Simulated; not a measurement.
# I2Zn2O8H2, r2SCAN: a self-consistent calculation at fixed positions

Program: an electronic-structure code (development build), plane waves with its own PAW datasets. The cell matches entry 7019641 of the Crystallography Open Database, at 1.032 times its volume per atom.

## Input

Lengths are in Å, energies in eV and positions fractional. Keys for the starting density, mixing and convergence are left out.

```yaml
crystal:
  lattice:
    - [4.726561, 0.0, 0.0]
    - [2.363281, -5.679514, 0.0]
    - [0.002122, 0.0, -6.398297]
  atoms:
    - { symbol: I, position: [0.77094, 0.38992, 0.6449] }
    - { symbol: I, position: [0.16086, 0.61008, 0.1449] }
    - { symbol: Zn, position: [0.4641, 0.0024, 0.8962] }
    - { symbol: Zn, position: [0.4665, 0.9976, 0.3962] }
    - { symbol: O, position: [0.7014, 0.1132, 0.6455] }
    - { symbol: O, position: [0.8146, 0.8868, 0.1455] }
    - { symbol: O, position: [0.0416, 0.3128, 0.4301] }
    - { symbol: O, position: [0.3544, 0.6872, 0.9301] }
    - { symbol: O, position: [0.5753, 0.3174, 0.4285] }
    - { symbol: O, position: [0.8927, 0.6826, 0.9285] }
    - { symbol: O, position: [0.2081, 0.1758, 0.1468] }
    - { symbol: O, position: [0.3839, 0.8242, 0.6468] }
    - { symbol: H, position: [0.035, 0.33, 0.14] }
    - { symbol: H, position: [0.365, 0.67, 0.64] }
kpoints:
  mp_grid: { grid: [4, 3, 3], shift: [0.5, 0.0, 0.0] }
magnetization:
  spin_polarized: false
scf:
  occupations: { method: fermi_dirac }
  lower_state_search: "off"
hamiltonian:
  pseudopotentials: { kind: paw }
  xc: r2scan
basis:
  ecutwfc: 500
```

## Result

- Free energy: -26264.1575 eV per cell, -1876.0113 eV per atom (its zero depends on the PAW datasets)
- Energy extrapolated to zero smearing: -26264.1045 eV per cell
- Valence electrons: 108
- k-points at the start of the run: 18
- Spin: not polarised

Electrons near each atom are the smooth valence density's integral over a sphere (radii in Å: I 1.40, Zn 1.40, O 0.95, H 0.66). The spheres may overlap, only waves up to 11 Å⁻¹ are summed, and the values aren't ionic charges.

| Atom | Electrons |
|---|---|
| I 1 | 16.08 |
| I 2 | 16.08 |
| Zn 3 | 11.25 |
| Zn 4 | 11.25 |
| O 5 | 5.75 |
| O 6 | 5.75 |
| O 7 | 5.78 |
| O 8 | 5.78 |
| O 9 | 5.78 |
| O 10 | 5.78 |
| O 11 | 5.83 |
| O 12 | 5.83 |
| H 13 | 1.04 |
| H 14 | 1.04 |

Long-wave Fourier components of the smooth valence density, as its integral over the cell times exp(-iG·r), in electrons:

| h k l | d, Å | Re | Im |
|---|---|---|---|
| 0 1 0 | 5.679 | 3.24 | 0.00 |
| 1 0 0 | 4.364 | -11.2 | -1.71 |
| 1 1 0 | 4.364 | -11.2 | -1.71 |
| 0 1 1 | 4.247 | 1.28 | 24.6 |
| 0 1 -1 | 4.247 | -1.28 | 24.6 |
| 1 0 1 | 3.606 | -7.74 | -25.8 |
| 1 1 1 | 3.606 | 7.74 | 25.8 |
| 1 0 -1 | 3.605 | 25.5 | -4.49 |
| 1 1 -1 | 3.605 | -25.5 | 4.49 |
| 0 0 2 | 3.199 | 5.98 | -7.96 |
| 1 -1 0 | 2.955 | -34.2 | -1.63 |
| 1 2 0 | 2.955 | -34.2 | -1.63 |
| 0 2 0 | 2.840 | 3.82 | 0.00 |
| 0 1 2 | 2.787 | 0.94 | 14.6 |

This state isn't known to be the ground state.
